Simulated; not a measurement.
# Pr2O2I2, revPBE: a self-consistent calculation at fixed positions

Program: an electronic-structure code (development build), plane waves with its own PAW datasets. The cell is strained, with displaced atoms. It was generated, and needn't be a real material.

## Input

Lengths are in Å, energies in eV and positions fractional. Keys for the starting density, mixing and convergence are left out.

```yaml
crystal:
  lattice:
    - [4.010285, -0.010749, -0.011365]
    - [-0.010749, 4.234607, 0.004173]
    - [-0.025485, 0.009357, 9.155621]
  atoms:
    - { symbol: Pr, position: [0.00227, 0.519361, 0.135196] }
    - { symbol: Pr, position: [0.46939, 0.027857, 0.873146] }
    - { symbol: O, position: [0.023332, 0.023429, 0.011007] }
    - { symbol: O, position: [0.508506, 0.499931, 0.000676] }
    - { symbol: I, position: [0.988826, 0.50754, 0.67829] }
    - { symbol: I, position: [0.467133, 0.996336, 0.323758] }
kpoints:
  mp_grid: { grid: [5, 4, 2], shift: [0.5, 0.0, 0.0] }
magnetization:
  spin_polarized: false
scf:
  occupations: { method: fermi_dirac }
  lower_state_search: "off"
hamiltonian:
  pseudopotentials: { kind: paw }
  xc: revpbe
basis:
  ecutwfc: 420
```

## Result

- Free energy: -30068.9517 eV per cell, -5011.4920 eV per atom (its zero depends on the PAW datasets)
- Energy extrapolated to zero smearing: -30068.4696 eV per cell
- Valence electrons: 72
- k-points at the start of the run: 22
- Spin: not polarised

Electrons near each atom are the smooth valence density's integral over a sphere (radii in Å: Pr 1.40, O 0.95, I 1.40). The spheres may overlap, only waves up to 11 Å⁻¹ are summed, and the values aren't ionic charges.

| Atom | Electrons |
|---|---|
| Pr 1 | 10.44 |
| Pr 2 | 10.47 |
| O 3 | 5.69 |
| O 4 | 5.68 |
| I 5 | 15.15 |
| I 6 | 15.16 |

Long-wave Fourier components of the smooth valence density, as its integral over the cell times exp(-iG·r), in electrons:

| h k l | d, Å | Re | Im |
|---|---|---|---|
| 0 0 1 | 9.155 | 13.4 | -0.75 |
| 0 0 2 | 4.578 | -6.74 | -0.53 |
| 0 1 0 | 4.235 | -0.11 | -0.30 |
| 1 0 0 | 4.010 | 0.32 | -3.79 |
| 0 1 1 | 3.846 | 1.33 | -12.9 |
| 0 1 -1 | 3.841 | -1.28 | 9.97 |
| 1 0 -1 | 3.681 | 1.88 | -11.1 |
| 1 0 1 | 3.666 | -2.29 | 9.55 |
| 0 1 2 | 3.112 | 2.58 | 26.4 |
| 0 1 -2 | 3.106 | -1.11 | -28.8 |
| 0 0 3 | 3.052 | 20.1 | -0.68 |
| 1 0 -2 | 3.025 | -4.16 | 28.3 |
| 1 0 2 | 3.008 | 2.12 | -27.2 |
| 1 -1 0 | 2.919 | -21.0 | -5.72 |

This state isn't known to be the ground state.
